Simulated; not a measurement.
# K3Hf2S7, a composed functional: a self-consistent calculation at fixed positions

Program: an electronic-structure code (development build), plane waves with its own PAW datasets. The cell is a known structure type with other elements put in, at an estimated volume. It was generated, and needn't be a real material.

## Input

Lengths are in Å, energies in eV and positions fractional. Keys for the starting density, mixing and convergence are left out.

```yaml
crystal:
  lattice:
    - [0.0, 5.08544, 0.0]
    - [5.08544, 0.0, 0.0]
    - [2.54272, 2.54272, -12.973301]
  atoms:
    - { symbol: K, position: [0.0, 0.0, 0.0] }
    - { symbol: K, position: [0.1818, 0.1818, 0.6364] }
    - { symbol: K, position: [0.8182, 0.8182, 0.3636] }
    - { symbol: Hf, position: [0.40042, 0.40042, 0.19916] }
    - { symbol: Hf, position: [0.59958, 0.59958, 0.80084] }
    - { symbol: S, position: [0.9048, 0.4048, 0.1904] }
    - { symbol: S, position: [0.4048, 0.9048, 0.1904] }
    - { symbol: S, position: [0.0952, 0.5952, 0.8096] }
    - { symbol: S, position: [0.5952, 0.0952, 0.8096] }
    - { symbol: S, position: [0.3023, 0.3023, 0.3954] }
    - { symbol: S, position: [0.6977, 0.6977, 0.6046] }
    - { symbol: S, position: [0.5, 0.5, 0.0] }
kpoints:
  mp_grid: { grid: [4, 4, 2], shift: [0.0, 0.0, 0.0] }
magnetization:
  spin_polarized: false
scf:
  occupations: { method: gaussian, width: 0.0187 }
  lower_state_search: "off"
hamiltonian:
  pseudopotentials: { kind: paw }
  xc: { exchange: { b88: 0.71, rpw86: 0.29 }, correlation: lyp }
basis:
  ecutwfc: 420
```

## Result

- Free energy: -42535.9928 eV per cell, -3544.6661 eV per atom (its zero depends on the PAW datasets)
- Energy extrapolated to zero smearing: -42535.9909 eV per cell
- Valence electrons: 121
- k-points at the start of the run: 14
- Spin: not polarised

Electrons near each atom are the smooth valence density's integral over a sphere (radii in Å: K 1.40, Hf 1.40, S 1.32). The spheres may overlap, only waves up to 11 Å⁻¹ are summed, and the values aren't ionic charges.

| Atom | Electrons |
|---|---|
| K 1 | 7.80 |
| K 2 | 7.81 |
| K 3 | 7.81 |
| Hf 4 | 23.90 |
| Hf 5 | 23.90 |
| S 6 | 5.33 |
| S 7 | 5.33 |
| S 8 | 5.33 |
| S 9 | 5.33 |
| S 10 | 5.17 |
| S 11 | 5.17 |
| S 12 | 5.27 |

Long-wave Fourier components of the smooth valence density, as its integral over the cell times exp(-iG·r), in electrons:

| h k l | d, Å | Re | Im |
|---|---|---|---|
| 0 0 1 | 12.973 | 18.2 | 0.00 |
| 0 0 2 | 6.487 | -39.2 | 0.00 |
| 0 1 0 | 4.990 | -30.1 | 0.00 |
| 0 1 1 | 4.990 | -30.1 | 0.00 |
| 1 0 0 | 4.990 | -30.1 | 0.00 |
| 1 0 1 | 4.990 | -30.1 | 0.00 |
| 0 1 2 | 4.384 | 9.38 | 0.00 |
| 0 1 -1 | 4.384 | 9.39 | 0.00 |
| 1 0 2 | 4.384 | 9.38 | 0.00 |
| 1 0 -1 | 4.384 | 9.39 | 0.00 |
| 0 0 3 | 4.324 | -24.0 | 0.00 |
| 0 1 3 | 3.632 | 43.7 | 0.00 |
| 0 1 -2 | 3.632 | 43.7 | 0.00 |
| 1 0 3 | 3.632 | 43.7 | 0.00 |

This state isn't known to be the ground state.
